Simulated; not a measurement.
# F3RbCa, HSE06: a self-consistent calculation at fixed positions

Program: an electronic-structure code (development build), plane waves with its own PAW datasets. The cell is strained, with displaced atoms. It was generated, and needn't be a real material.

## Input

Lengths are in Å, energies in eV and positions fractional. Keys for the starting density, mixing and convergence are left out.

```yaml
crystal:
  lattice:
    - [4.427941, -0.008505, -0.004108]
    - [-0.008505, 4.504138, -0.010483]
    - [-0.004108, -0.010483, 4.620593]
  atoms:
    - { symbol: F, position: [0.000271, 0.511613, 0.497755] }
    - { symbol: F, position: [0.491827, 0.008152, 0.496851] }
    - { symbol: F, position: [0.503661, 0.495917, 0.008617] }
    - { symbol: Rb, position: [0.9864, 0.000371, 0.002667] }
    - { symbol: Ca, position: [0.489385, 0.511099, 0.49313] }
kpoints:
  mp_grid: { grid: [2, 2, 2], shift: [0, 0, 0] }
magnetization:
  spin_polarized: false
scf:
  occupations: { method: gaussian, width: 0.1209 }
hamiltonian:
  pseudopotentials: { kind: paw }
  xc: hse06
basis:
  ecutwfc: 420
```

## Result

The hybrid ran on the mesh above. Its free energy and density were then corrected to a 4×4×4 mesh, by adding the change that a PBE run showed between the two meshes.

- Free energy: -7521.0028 eV per cell, -1504.2006 eV per atom (its zero depends on the PAW datasets)
- Valence electrons: 40
- k-points at the start of the run: 8
- Spin: not polarised

Electrons near each atom are the smooth valence density's integral over a sphere (radii in Å: F 0.96, Rb 1.40, Ca 1.40). The spheres may overlap, only waves up to 11 Å⁻¹ are summed, and the values aren't ionic charges.

| Atom | Electrons |
|---|---|
| F 1 | 6.76 |
| F 2 | 6.75 |
| F 3 | 6.74 |
| Rb 4 | 7.45 |
| Ca 5 | 8.61 |

Long-wave Fourier components of the smooth valence density, as the integral over the cell of the density times exp(-iG·r), in electrons:

| h k l | d, Å | Re | Im |
|---|---|---|---|
| 0 0 1 | 4.621 | -7.70 | -1.00 |
| 0 1 0 | 4.504 | -7.65 | 0.46 |
| 1 0 0 | 4.428 | -7.66 | -0.16 |
| 0 1 -1 | 3.233 | 4.71 | -1.17 |
| 0 1 1 | 3.218 | 4.70 | -0.24 |
| 1 0 -1 | 3.200 | 4.64 | 0.69 |
| 1 0 1 | 3.194 | 4.61 | 1.75 |
| 1 -1 0 | 3.164 | 4.56 | -0.09 |
| 1 1 0 | 3.152 | 4.57 | 0.80 |
| 1 -1 1 | 2.613 | 13.8 | -0.12 |
| 1 1 -1 | 2.609 | 13.7 | 0.31 |
| 1 -1 -1 | 2.608 | 13.8 | 0.63 |
| 1 1 1 | 2.598 | 13.7 | -0.45 |
| 0 0 2 | 2.310 | 21.0 | 0.09 |

This state isn't known to be the ground state.
